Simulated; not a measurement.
# RbHgB3, a composed functional: a self-consistent calculation at fixed positions

Program: an electronic-structure code (development build), plane waves with its own PAW datasets. The cell is a known structure type with other elements put in, at an estimated volume. It was generated, and needn't be a real material.

## Input

Lengths are in Å, energies in eV and positions fractional. Keys for the starting density, mixing and convergence are left out.

```yaml
crystal:
  lattice:
    - [4.23647, 0.0, 0.0]
    - [0.0, 4.23647, 0.0]
    - [0.0, 0.0, 4.23647]
  atoms:
    - { symbol: Rb, position: [0.0, 0.0, 0.0] }
    - { symbol: Hg, position: [0.5, 0.5, 0.5] }
    - { symbol: B, position: [0.0, 0.5, 0.5] }
    - { symbol: B, position: [0.5, 0.0, 0.5] }
    - { symbol: B, position: [0.5, 0.5, 0.0] }
kpoints:
  mp_grid: { grid: [3, 3, 3], shift: [0, 0, 0] }
magnetization:
  spin_polarized: false
scf:
  occupations: { method: fermi_dirac }
hamiltonian:
  pseudopotentials: { kind: paw }
  xc: { exchange: pbe, correlation: pbe, exx: { coeff: 0.148 } }
basis:
  ecutwfc: 420
```

## Result

The hybrid ran on the mesh above. Its free energy and density were then corrected to a 4×4×4 mesh, by adding the change that a PBE run showed between the two meshes.

- Free energy: -17537.7929 eV per cell, -3507.5586 eV per atom (its zero depends on the PAW datasets)
- Valence electrons: 38
- k-points at the start of the run: 4
- Spin: not polarised

Electrons near each atom are the smooth valence density's integral over a sphere (radii in Å: Rb 1.40, Hg 1.40, B 1.15). The spheres may overlap, only waves up to 11 Å⁻¹ are summed, and the values aren't ionic charges.

| Atom | Electrons |
|---|---|
| Rb 1 | 7.65 |
| Hg 2 | 19.47 |
| B 3 | 2.55 |
| B 4 | 2.55 |
| B 5 | 2.55 |

Long-wave Fourier components of the smooth valence density, as its integral over the cell times exp(-iG·r), in electrons:

| h k l | d, Å | Re | Im |
|---|---|---|---|
| 0 0 1 | 4.237 | -11.5 | 0.00 |
| 0 1 0 | 4.237 | -11.5 | 0.00 |
| 1 0 0 | 4.237 | -11.5 | 0.00 |
| 0 1 1 | 2.996 | 15.3 | 0.00 |
| 0 1 -1 | 2.996 | 15.3 | 0.00 |
| 1 0 1 | 2.996 | 15.3 | 0.00 |
| 1 0 -1 | 2.996 | 15.3 | 0.00 |
| 1 1 0 | 2.996 | 15.3 | 0.00 |
| 1 -1 0 | 2.996 | 15.3 | 0.00 |
| 1 1 1 | 2.446 | -4.72 | 0.00 |
| 1 1 -1 | 2.446 | -4.72 | 0.00 |
| 1 -1 1 | 2.446 | -4.72 | 0.00 |
| 1 -1 -1 | 2.446 | -4.72 | 0.00 |
| 0 0 2 | 2.118 | 12.1 | 0.00 |

This state isn't known to be the ground state.
